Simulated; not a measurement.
# SeTi2O7Gd4, PBE: a self-consistent calculation at fixed positions

Program: an electronic-structure code (development build), plane waves with its own PAW datasets. The system is an isolated atom, molecule or cluster in a periodic box.

## Input

Lengths are in Å, energies in eV and positions fractional. Keys for the starting density, mixing and convergence are left out.

```yaml
crystal:
  lattice:
    - [18.345244, 0.0, 0.0]
    - [0.0, 17.125424, 0.0]
    - [0.0, 0.0, 14.382782]
  atoms:
    - { symbol: Se, position: [0.459479556, 0.40266777, 0.593119521] }
    - { symbol: Ti, position: [0.497033324, 0.552141407, 0.535996461] }
    - { symbol: O, position: [0.406968051, 0.557734707, 0.468285792] }
    - { symbol: O, position: [0.592519565, 0.535612641, 0.596529368] }
    - { symbol: Gd, position: [0.625749177, 0.402638016, 0.629816574] }
    - { symbol: Gd, position: [0.376223078, 0.689101574, 0.436554011] }
    - { symbol: O, position: [0.605924676, 0.324829792, 0.506972667] }
    - { symbol: Ti, position: [0.517250546, 0.342735609, 0.44345028] }
    - { symbol: O, position: [0.422723143, 0.352246531, 0.370183426] }
    - { symbol: O, position: [0.290226039, 0.644675943, 0.541542587] }
    - { symbol: Gd, position: [0.314199991, 0.512126689, 0.580249199] }
    - { symbol: O, position: [0.306652331, 0.442050766, 0.447221774] }
    - { symbol: Gd, position: [0.331972221, 0.310898426, 0.480025296] }
    - { symbol: O, position: [0.709773961, 0.451777978, 0.523927587] }
kpoints:
  mp_grid: { grid: [1, 1, 1], shift: [0.0, 0.0, 0.0] }
magnetization:
  spin_polarized: false
scf:
  occupations: { method: fermi_dirac }
  lower_state_search: "off"
hamiltonian:
  pseudopotentials: { kind: paw }
  xc: pbe
basis:
  ecutwfc: 420
```

## Result

- Free energy: -51740.9712 eV per cell, -3695.7837 eV per atom (its zero depends on the PAW datasets)
- Energy extrapolated to zero smearing: -51739.0269 eV per cell
- Valence electrons: 154
- k-points at the start of the run: 1
- Spin: not polarised

Electrons near each atom are the smooth valence density's integral over a sphere (radii in Å: Se 1.40, Ti 1.40, O 0.95, Gd 1.40). The spheres may overlap, only waves up to 11 Å⁻¹ are summed, and the values aren't ionic charges.

| Atom | Electrons |
|---|---|
| Se 1 | 15.00 |
| Ti 2 | 10.94 |
| O 3 | 5.59 |
| O 4 | 5.50 |
| Gd 5 | 15.85 |
| Gd 6 | 15.85 |
| O 7 | 5.59 |
| Ti 8 | 10.96 |
| O 9 | 5.49 |
| O 10 | 5.49 |
| Gd 11 | 15.83 |
| O 12 | 5.48 |
| Gd 13 | 15.83 |
| O 14 | 5.32 |

Long-wave Fourier components of the smooth valence density, as its integral over the cell times exp(-iG·r), in electrons:

| h k l | d, Å | Re | Im |
|---|---|---|---|
| 1 0 0 | 18.345 | -104 | -38.6 |
| 0 1 0 | 17.125 | -109 | -29.6 |
| 0 0 1 | 14.383 | -134 | 17.8 |
| 1 1 0 | 12.518 | 83.4 | 45.0 |
| 1 -1 0 | 12.518 | 63.0 | -1.45 |
| 1 0 1 | 11.319 | 79.0 | 25.6 |
| 1 0 -1 | 11.319 | 101 | 48.3 |
| 0 1 1 | 11.014 | 99.6 | 2.35 |
| 0 1 -1 | 11.014 | 88.2 | 45.7 |
| 1 1 1 | 9.443 | -70.2 | -20.4 |
| 1 1 -1 | 9.443 | -71.6 | -58.7 |
| 1 -1 1 | 9.443 | -44.0 | 7.03 |
| 1 -1 -1 | 9.443 | -64.7 | -12.3 |
| 2 0 0 | 9.173 | 9.82 | 34.8 |

This state isn't known to be the ground state.
